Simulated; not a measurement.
# SnH6K2O6, a composed functional: a self-consistent calculation at fixed positions

Program: an electronic-structure code (development build), plane waves with its own PAW datasets. The cell is a slab in vacuum. It was generated, and needn't be a real material.

## Input

Lengths are in Å, energies in eV and positions fractional. Keys for the starting density, mixing and convergence are left out.

```yaml
crystal:
  lattice:
    - [5.697859, 0.0, 0.0]
    - [2.003619, -5.575516, 0.0]
    - [0.0, 0.0, 18.047435]
  atoms:
    - { symbol: Sn, position: [0.243259, 0.226442, 0.268022] }
    - { symbol: H, position: [0.831904, 0.390292, 0.045865] }
    - { symbol: H, position: [0.546638, 0.407591, 0.208017] }
    - { symbol: H, position: [0.298376, 0.876763, 0.079166] }
    - { symbol: H, position: [0.385292, 0.817942, 0.201453] }
    - { symbol: H, position: [0.673059, 0.789885, 0.036904] }
    - { symbol: H, position: [0.902146, 0.338315, 0.164923] }
    - { symbol: K, position: [0.337462, 0.324795, 0.060878] }
    - { symbol: K, position: [0.890944, 0.874383, 0.186281] }
    - { symbol: O, position: [0.855982, 0.220083, 0.05917] }
    - { symbol: O, position: [0.378319, 0.47224, 0.211101] }
    - { symbol: O, position: [0.314753, 0.822125, 0.028117] }
    - { symbol: O, position: [0.372948, 0.969326, 0.184715] }
    - { symbol: O, position: [0.855082, 0.73216, 0.035336] }
    - { symbol: O, position: [0.911138, 0.379602, 0.219084] }
kpoints:
  mp_grid: { grid: [4, 3, 1], shift: [0.5, 0.0, 0.0] }
magnetization:
  spin_polarized: false
scf:
  occupations: { method: gaussian, width: 0.0189 }
  lower_state_search: "off"
hamiltonian:
  pseudopotentials: { kind: paw }
  xc: { exchange: r2scan, correlation: pbesol }
basis:
  ecutwfc: 500
```

## Result

- Free energy: -12652.4748 eV per cell, -843.4983 eV per atom (its zero depends on the PAW datasets)
- Energy extrapolated to zero smearing: -12652.4738 eV per cell
- Valence electrons: 74
- k-points at the start of the run: 6
- Spin: not polarised

Electrons near each atom are the smooth valence density's integral over a sphere (radii in Å: Sn 1.40, H 0.66, K 1.40, O 0.95). The spheres may overlap, only waves up to 11 Å⁻¹ are summed, and the values aren't ionic charges.

| Atom | Electrons |
|---|---|
| Sn 1 | 12.36 |
| H 2 | 0.98 |
| H 3 | 1.24 |
| H 4 | 1.06 |
| H 5 | 1.17 |
| H 6 | 1.04 |
| H 7 | 0.94 |
| K 8 | 7.81 |
| K 9 | 7.82 |
| O 10 | 5.65 |
| O 11 | 5.92 |
| O 12 | 5.62 |
| O 13 | 5.92 |
| O 14 | 5.62 |
| O 15 | 5.86 |

Long-wave Fourier components of the smooth valence density, as its integral over the cell times exp(-iG·r), in electrons:

| h k l | d, Å | Re | Im |
|---|---|---|---|
| 0 0 1 | 18.047 | 36.2 | -50.2 |
| 0 0 2 | 9.024 | -11.6 | -29.9 |
| 0 0 3 | 6.016 | -1.19 | 5.48 |
| 0 1 0 | 5.575 | 1.71 | -10.9 |
| 1 0 0 | 5.362 | 2.88 | -13.4 |
| 0 1 1 | 5.327 | -11.0 | 1.80 |
| 0 1 -1 | 5.327 | 14.0 | 3.49 |
| 1 0 1 | 5.140 | -10.7 | -2.35 |
| 1 0 -1 | 5.140 | 13.3 | 1.66 |
| 1 1 0 | 4.750 | -10.2 | -1.54 |
| 0 1 2 | 4.743 | 1.79 | 10.6 |
| 0 1 -2 | 4.743 | -0.43 | 14.3 |
| 1 0 2 | 4.610 | 0.71 | 8.61 |
| 1 0 -2 | 4.610 | -1.80 | 10.7 |

This state isn't known to be the ground state.
